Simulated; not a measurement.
# ZrClBr, a composed functional: a self-consistent calculation at fixed positions

Program: an electronic-structure code (development build), plane waves with its own PAW datasets. The system is an isolated atom, molecule or cluster in a periodic box.

## Input

Lengths are in Å, energies in eV and positions fractional. Keys for the starting density, mixing and convergence are left out.

```yaml
crystal:
  lattice:
    - [14.062102, 0.0, 0.0]
    - [0.0, 14.062102, 0.0]
    - [0.0, 0.0, 14.062102]
  atoms:
    - { symbol: Zr, position: [0.5, 0.5, 0.5] }
    - { symbol: Cl, position: [0.5, 0.5, 0.679054595] }
    - { symbol: Br, position: [0.5, 0.5, 0.309873571] }
kpoints:
  mp_grid: { grid: [1, 1, 1], shift: [0, 0, 0] }
magnetization:
  spin_polarized: false
scf:
  occupations: { method: gaussian, width: 0.1667 }
hamiltonian:
  pseudopotentials: { kind: paw }
  xc: { exchange: pbesol, correlation: pbesol, exx: { coeff: 0.238 } }
basis:
  ecutwfc: 420
```

## Result

- Free energy: -7962.5054 eV per cell, -2654.1685 eV per atom (its zero depends on the PAW datasets)
- Valence electrons: 26
- k-points at the start of the run: 1
- Spin: not polarised

Electrons near each atom are the smooth valence density's integral over a sphere (radii in Å: Zr 1.40, Cl 1.28, Br 1.40). The spheres may overlap, only waves up to 11 Å⁻¹ are summed, and the values aren't ionic charges.

| Atom | Electrons |
|---|---|
| Zr 1 | 9.54 |
| Cl 2 | 6.16 |
| Br 3 | 6.03 |

Long-wave Fourier components of the smooth valence density, as its integral over the cell times exp(-iG·r), in electrons:

| h k l | d, Å | Re | Im |
|---|---|---|---|
| 0 0 1 | 14.062 | -16.7 | -0.12 |
| 0 1 0 | 14.062 | -25.0 | 0.00 |
| 1 0 0 | 14.062 | -25.0 | 0.00 |
| 0 1 1 | 9.943 | 16.0 | 0.06 |
| 0 1 -1 | 9.943 | 16.0 | -0.06 |
| 1 0 1 | 9.943 | 16.0 | 0.06 |
| 1 0 -1 | 9.943 | 16.0 | -0.06 |
| 1 1 0 | 9.943 | 24.0 | 0.00 |
| 1 -1 0 | 9.943 | 24.0 | 0.00 |
| 1 1 1 | 8.119 | -15.4 | -0.01 |
| 1 1 -1 | 8.119 | -15.4 | 0.01 |
| 1 -1 1 | 8.119 | -15.4 | -0.01 |
| 1 -1 -1 | 8.119 | -15.4 | 0.01 |
| 0 0 2 | 7.031 | 1.42 | -0.72 |

This state isn't known to be the ground state.
